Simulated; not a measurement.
# P2K3O8, r2SCAN: a self-consistent calculation at fixed positions

Program: an electronic-structure code (development build), plane waves with its own PAW datasets. The cell is a known structure type with other elements put in, at an estimated volume. It was generated, and needn't be a real material.

## Input

Lengths are in Å, energies in eV and positions fractional. Keys for the starting density, mixing and convergence are left out.

```yaml
crystal:
  lattice:
    - [5.532557, 0.0, 0.0]
    - [-2.766279, 4.791342, 0.0]
    - [-2.766279, 1.597114, 6.911007]
  atoms:
    - { symbol: P, position: [0.4075, 0.5925, 0.2225] }
    - { symbol: P, position: [0.5925, 0.4075, 0.7775] }
    - { symbol: K, position: [0.0, 0.0, 0.0] }
    - { symbol: K, position: [0.2086, 0.7914, 0.6258] }
    - { symbol: K, position: [0.7914, 0.2086, 0.3742] }
    - { symbol: O, position: [0.3341, 0.6659, 0.0023] }
    - { symbol: O, position: [0.6659, 0.3341, 0.9977] }
    - { symbol: O, position: [0.2822, 0.7178, 0.2972] }
    - { symbol: O, position: [0.2822, 0.2672, 0.2972] }
    - { symbol: O, position: [0.7328, 0.7178, 0.2972] }
    - { symbol: O, position: [0.7178, 0.2822, 0.7028] }
    - { symbol: O, position: [0.2672, 0.2822, 0.7028] }
    - { symbol: O, position: [0.7178, 0.7328, 0.7028] }
kpoints:
  mp_grid: { grid: [4, 4, 3], shift: [0.0, 0.0, 0.5] }
magnetization:
  spin_polarized: false
scf:
  occupations: { method: gaussian, width: 0.065 }
  lower_state_search: "off"
hamiltonian:
  pseudopotentials: { kind: paw }
  xc: r2scan
basis:
  ecutwfc: 500
```

## Result

- Free energy: -10698.2626 eV per cell, -822.9433 eV per atom (its zero depends on the PAW datasets)
- Energy extrapolated to zero smearing: -10698.2307 eV per cell
- Valence electrons: 85
- k-points at the start of the run: 17
- Spin: not polarised

Electrons near each atom are the smooth valence density's integral over a sphere (radii in Å: P 1.39, K 1.40, O 0.95). The spheres may overlap, only waves up to 11 Å⁻¹ are summed, and the values aren't ionic charges.

| Atom | Electrons |
|---|---|
| P 1 | 10.04 |
| P 2 | 10.04 |
| K 3 | 7.87 |
| K 4 | 7.87 |
| K 5 | 7.87 |
| O 6 | 5.80 |
| O 7 | 5.80 |
| O 8 | 5.81 |
| O 9 | 5.81 |
| O 10 | 5.81 |
| O 11 | 5.81 |
| O 12 | 5.81 |
| O 13 | 5.81 |

Long-wave Fourier components of the smooth valence density, as its integral over the cell times exp(-iG·r), in electrons:

| h k l | d, Å | Re | Im |
|---|---|---|---|
| 0 0 1 | 6.911 | -0.45 | 0.00 |
| 1 -1 -1 | 4.668 | -5.50 | 0.00 |
| 0 1 0 | 4.668 | -5.50 | 0.00 |
| 1 0 0 | 4.668 | -5.50 | 0.00 |
| 1 -1 0 | 4.349 | 3.50 | 0.00 |
| 0 1 1 | 4.349 | 3.50 | 0.00 |
| 1 0 -1 | 4.349 | 3.50 | 0.00 |
| 1 -1 -2 | 3.518 | -3.86 | 0.00 |
| 0 1 -1 | 3.518 | -3.86 | 0.00 |
| 1 0 1 | 3.518 | -3.86 | 0.00 |
| 0 0 2 | 3.455 | -12.7 | 0.00 |
| 1 0 -2 | 3.135 | 13.1 | 0.00 |
| 0 1 2 | 3.135 | 13.1 | 0.00 |
| 1 -1 1 | 3.135 | 13.1 | 0.00 |

This state isn't known to be the ground state.
